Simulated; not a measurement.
# FPb, PBE: a self-consistent calculation at fixed positions

Program: an electronic-structure code (development build), plane waves with its own PAW datasets. The cell is a known structure type with other elements put in, at an estimated volume. It was generated, and needn't be a real material.

## Input

Lengths are in Å, energies in eV and positions fractional. Keys for the starting density, mixing and convergence are left out.

```yaml
crystal:
  lattice:
    - [3.227059, 0.0, 0.0]
    - [0.0, 3.227059, 0.0]
    - [0.0, 0.0, 4.005222]
  atoms:
    - { symbol: F, position: [0.0, 0.0, 0.0] }
    - { symbol: Pb, position: [0.5, 0.5, 0.5] }
kpoints:
  mp_grid: { grid: [6, 6, 5], shift: [0.0, 0.0, 0.0] }
magnetization:
  spin_polarized: false
scf:
  occupations: { method: fermi_dirac }
  lower_state_search: "off"
hamiltonian:
  pseudopotentials: { kind: paw }
  xc: pbe
basis:
  ecutwfc: 420
```

## Result

- Free energy: -12714.4917 eV per cell, -6357.2458 eV per atom (its zero depends on the PAW datasets)
- Energy extrapolated to zero smearing: -12714.4772 eV per cell
- Valence electrons: 21
- k-points at the start of the run: 30
- Spin: not polarised

Electrons near each atom are the smooth valence density's integral over a sphere (radii in Å: F 0.96, Pb 1.40). The spheres may overlap, only waves up to 11 Å⁻¹ are summed, and the values aren't ionic charges.

| Atom | Electrons |
|---|---|
| F 1 | 6.60 |
| Pb 2 | 11.82 |

Long-wave Fourier components of the smooth valence density, as its integral over the cell times exp(-iG·r), in electrons:

| h k l | d, Å | Re | Im |
|---|---|---|---|
| 0 0 1 | 4.005 | -3.32 | 0.00 |
| 0 1 0 | 3.227 | -2.17 | 0.00 |
| 1 0 0 | 3.227 | -2.17 | 0.00 |
| 0 1 1 | 2.513 | 11.0 | 0.00 |
| 0 1 -1 | 2.513 | 11.0 | 0.00 |
| 1 0 1 | 2.513 | 11.0 | 0.00 |
| 1 0 -1 | 2.513 | 11.0 | 0.00 |
| 1 1 0 | 2.282 | 9.75 | 0.00 |
| 1 -1 0 | 2.282 | 9.75 | 0.00 |
| 0 0 2 | 2.003 | 8.39 | 0.00 |
| 1 1 1 | 1.983 | -0.32 | 0.00 |
| 1 1 -1 | 1.983 | -0.32 | 0.00 |
| 1 -1 1 | 1.983 | -0.32 | 0.00 |
| 1 -1 -1 | 1.983 | -0.32 | 0.00 |

This state isn't known to be the ground state.
